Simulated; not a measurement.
# Lu2Si2N7, a composed functional: a self-consistent calculation at fixed positions

Program: an electronic-structure code (development build), plane waves with its own PAW datasets. The cell is a known structure type with other elements put in, then strained and with its atoms displaced. It was generated, and needn't be a real material.

## Input

Lengths are in Å, energies in eV and positions fractional. Keys for the starting density, mixing and convergence are left out.

```yaml
crystal:
  lattice:
    - [3.447777, 4.517661, -0.000206]
    - [3.454658, -4.522927, -0.0043]
    - [1.002128, -0.002898, -4.700417]
  atoms:
    - { symbol: Lu, position: [0.310878, 0.69398, 0.995984] }
    - { symbol: Lu, position: [0.6921, 0.299992, 0.004839] }
    - { symbol: Si, position: [0.217174, 0.215901, 0.590259] }
    - { symbol: Si, position: [0.774394, 0.777667, 0.406346] }
    - { symbol: "N", position: [0.998097, 0.997505, 0.498439] }
    - { symbol: "N", position: [0.387011, 0.380258, 0.2875] }
    - { symbol: "N", position: [0.619832, 0.611829, 0.713998] }
    - { symbol: "N", position: [0.386926, 0.081746, 0.781805] }
    - { symbol: "N", position: [0.911805, 0.611623, 0.216745] }
    - { symbol: "N", position: [0.616813, 0.913539, 0.217786] }
    - { symbol: "N", position: [0.084896, 0.386124, 0.786619] }
kpoints:
  mp_grid: { grid: [4, 4, 4], shift: [0.0, 0.0, 0.5] }
magnetization:
  spin_polarized: false
scf:
  occupations: { method: fermi_dirac }
  lower_state_search: "off"
hamiltonian:
  pseudopotentials: { kind: paw }
  xc: { exchange: r2scan, correlation: pbesol }
basis:
  ecutwfc: 500
```

## Result

- Free energy: -33496.7758 eV per cell, -3045.1614 eV per atom (its zero depends on the PAW datasets)
- Energy extrapolated to zero smearing: -33496.6270 eV per cell
- Valence electrons: 93
- k-points at the start of the run: 32
- Spin: not polarised

Electrons near each atom are the smooth valence density's integral over a sphere (radii in Å: Lu 1.40, Si 1.40, N 1.02). The spheres may overlap, only waves up to 11 Å⁻¹ are summed, and the values aren't ionic charges.

| Atom | Electrons |
|---|---|
| Lu 1 | 23.07 |
| Lu 2 | 23.11 |
| Si 3 | 6.50 |
| Si 4 | 6.71 |
| N 5 | 5.02 |
| N 6 | 4.92 |
| N 7 | 4.92 |
| N 8 | 4.93 |
| N 9 | 4.91 |
| N 10 | 4.99 |
| N 11 | 4.91 |

Long-wave Fourier components of the smooth valence density, as its integral over the cell times exp(-iG·r), in electrons:

| h k l | d, Å | Re | Im |
|---|---|---|---|
| 0 1 0 | 5.412 | -14.5 | -0.28 |
| 1 0 0 | 5.405 | -16.2 | 0.54 |
| 0 0 1 | 4.700 | 35.3 | -0.21 |
| 1 -1 0 | 4.520 | -19.6 | 0.57 |
| 0 1 1 | 3.887 | -11.1 | -0.33 |
| 1 0 1 | 3.882 | -10.1 | 0.20 |
| 1 1 0 | 3.375 | 23.7 | 0.20 |
| 0 1 -1 | 3.285 | -18.6 | -0.22 |
| 1 0 -1 | 3.285 | -21.8 | -0.03 |
| 1 -1 -1 | 3.259 | -35.2 | 1.12 |
| 1 -1 1 | 3.256 | -36.3 | 0.79 |
| 1 1 1 | 3.061 | 39.6 | 0.23 |
| 1 -2 0 | 2.753 | 25.8 | -1.09 |
| 2 -1 0 | 2.750 | 26.4 | -0.62 |

This state isn't known to be the ground state.
